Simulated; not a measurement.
# CaPd5, r2SCAN: a self-consistent calculation at fixed positions

Program: an electronic-structure code (development build), plane waves with its own PAW datasets. The cell is strained, with displaced atoms. It was generated, and needn't be a real material.

## Input

Lengths are in Å, energies in eV and positions fractional. Keys for the starting density, mixing and convergence are left out.

```yaml
crystal:
  lattice:
    - [2.59418, 4.464105, -0.012645]
    - [-2.542795, 4.434438, -0.046419]
    - [0.027718, -0.027985, 4.278072]
  atoms:
    - { symbol: Ca, position: [0.020416, 0.993377, 0.005336] }
    - { symbol: Pd, position: [0.499105, 0.524717, 0.495452] }
    - { symbol: Pd, position: [0.519559, 0.993843, 0.451989] }
    - { symbol: Pd, position: [0.982628, 0.512958, 0.499429] }
    - { symbol: Pd, position: [0.324681, 0.334258, 0.013119] }
    - { symbol: Pd, position: [0.667147, 0.645364, 0.974086] }
kpoints:
  mp_grid: { grid: [4, 4, 4], shift: [0.0, 0.5, 0.5] }
magnetization:
  spin_polarized: false
scf:
  occupations: { method: fermi_dirac }
  lower_state_search: "off"
hamiltonian:
  pseudopotentials: { kind: paw }
  xc: r2scan
basis:
  ecutwfc: 500
```

## Result

- Free energy: -36751.5063 eV per cell, -6125.2510 eV per atom (its zero depends on the PAW datasets)
- Energy extrapolated to zero smearing: -36751.4124 eV per cell
- Valence electrons: 100
- k-points at the start of the run: 32
- Spin: not polarised

Electrons near each atom are the smooth valence density's integral over a sphere (radii in Å: Ca 1.40, Pd 1.40). The spheres may overlap, only waves up to 11 Å⁻¹ are summed, and the values aren't ionic charges.

| Atom | Electrons |
|---|---|
| Ca 1 | 8.50 |
| Pd 2 | 17.71 |
| Pd 3 | 17.68 |
| Pd 4 | 17.68 |
| Pd 5 | 17.56 |
| Pd 6 | 17.68 |

Long-wave Fourier components of the smooth valence density, as its integral over the cell times exp(-iG·r), in electrons:

| h k l | d, Å | Re | Im |
|---|---|---|---|
| 1 0 0 | 4.471 | -21.3 | 2.00 |
| 1 1 0 | 4.449 | -21.0 | -3.20 |
| 0 1 0 | 4.426 | -23.4 | 3.26 |
| 0 0 1 | 4.277 | -6.74 | -3.84 |
| 1 1 -1 | 3.104 | 3.38 | -3.07 |
| 0 1 -1 | 3.104 | 6.98 | 0.07 |
| 1 0 1 | 3.098 | 3.64 | -0.67 |
| 1 0 -1 | 3.083 | 7.91 | -6.85 |
| 1 1 1 | 3.063 | 8.99 | 2.59 |
| 0 1 1 | 3.049 | 2.55 | -7.94 |
| 2 1 0 | 2.582 | 14.7 | -0.69 |
| 1 -1 0 | 2.568 | 14.8 | -0.26 |
| 1 2 0 | 2.555 | 14.8 | 5.81 |
| 2 0 0 | 2.236 | 19.9 | -1.65 |

This state isn't known to be the ground state.
